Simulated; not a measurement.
# Se4Gd2P2, PBE: a self-consistent calculation at fixed positions

Program: an electronic-structure code (development build), plane waves with its own PAW datasets. The cell is a known structure type with other elements put in, at an estimated volume. It was generated, and needn't be a real material.

## Input

Lengths are in Å, energies in eV and positions fractional. Keys for the starting density, mixing and convergence are left out.

```yaml
crystal:
  lattice:
    - [3.868813, -2.23366018, 7.37460824]
    - [-1.934407, 3.35049528, 0.0]
    - [3.868813, 2.23366018, -7.37460824]
  atoms:
    - { symbol: Se, position: [0.46358, 0.46358, 0.76821] }
    - { symbol: Se, position: [0.96358, 0.46358, 0.26821] }
    - { symbol: Se, position: [0.03642, 0.53642, 0.73179] }
    - { symbol: Se, position: [0.53642, 0.53642, 0.23179] }
    - { symbol: Gd, position: [0.0, 0.0, 0.5] }
    - { symbol: Gd, position: [0.5, 0.0, 0.0] }
    - { symbol: P, position: [0.0, 0.0, 0.0] }
    - { symbol: P, position: [0.5, 0.0, 0.5] }
kpoints:
  mp_grid: { grid: [3, 6, 3], shift: [0.0, 0.0, 0.5] }
magnetization:
  spin_polarized: true
scf:
  occupations: { method: fermi_dirac }
hamiltonian:
  pseudopotentials: { kind: paw }
  xc: pbe
basis:
  ecutwfc: 420
```

## Result

- Free energy: -42053.3351 eV per cell, -5256.6669 eV per atom (its zero depends on the PAW datasets)
- Energy extrapolated to zero smearing: -42053.2616 eV per cell
- Valence electrons: 110
- k-points at the start of the run: 28 (the crystal's symmetry wasn't imposed)
- Spin: collinear
- Total spin moment of the cell: about 0.0 μB

Electrons near each atom are the smooth valence density's integral over a sphere (radii in Å: Se 1.40, Gd 1.40, P 1.39). The spheres may overlap, only waves up to 11 Å⁻¹ are summed, and the values aren't ionic charges. The spin moments are the program's own, from other spheres that don't overlap.

| Atom | Electrons | Spin moment, μB |
|---|---|---|
| Se 1 | 15.19 | -0.01 |
| Se 2 | 15.19 | 0.01 |
| Se 3 | 15.19 | 0.01 |
| Se 4 | 15.19 | -0.01 |
| Gd 5 | 16.09 | 6.86 |
| Gd 6 | 16.09 | -6.86 |
| P 7 | 3.71 | 1.26 |
| P 8 | 3.71 | -1.26 |

Long-wave Fourier components of the smooth valence density, as its integral over the cell times exp(-iG·r), in electrons:

| h k l | d, Å | Re | Im |
|---|---|---|---|
| 1 0 -1 | 7.375 | -43.9 | 0.00 |
| 2 0 -2 | 3.687 | -8.55 | 0.00 |
| 1 -1 -1 | 3.313 | -13.2 | 0.00 |
| 1 -1 1 | 3.313 | -13.2 | 0.00 |
| 1 0 1 | 3.313 | -13.2 | 0.00 |
| 0 1 0 | 3.207 | -18.5 | 0.00 |
| 2 -1 0 | 3.207 | -18.5 | 0.00 |
| 0 0 2 | 3.207 | -18.5 | 0.00 |
| 2 -1 -2 | 2.866 | 60.9 | 0.00 |
| 0 1 -2 | 2.866 | 60.9 | 0.00 |
| 2 0 0 | 2.866 | 60.9 | 0.00 |
| 1 1 -1 | 2.671 | 5.59 | 0.00 |
| 3 -1 -1 | 2.671 | 5.59 | 0.00 |
| 1 0 -3 | 2.671 | 5.57 | 0.00 |

This state isn't known to be the ground state.
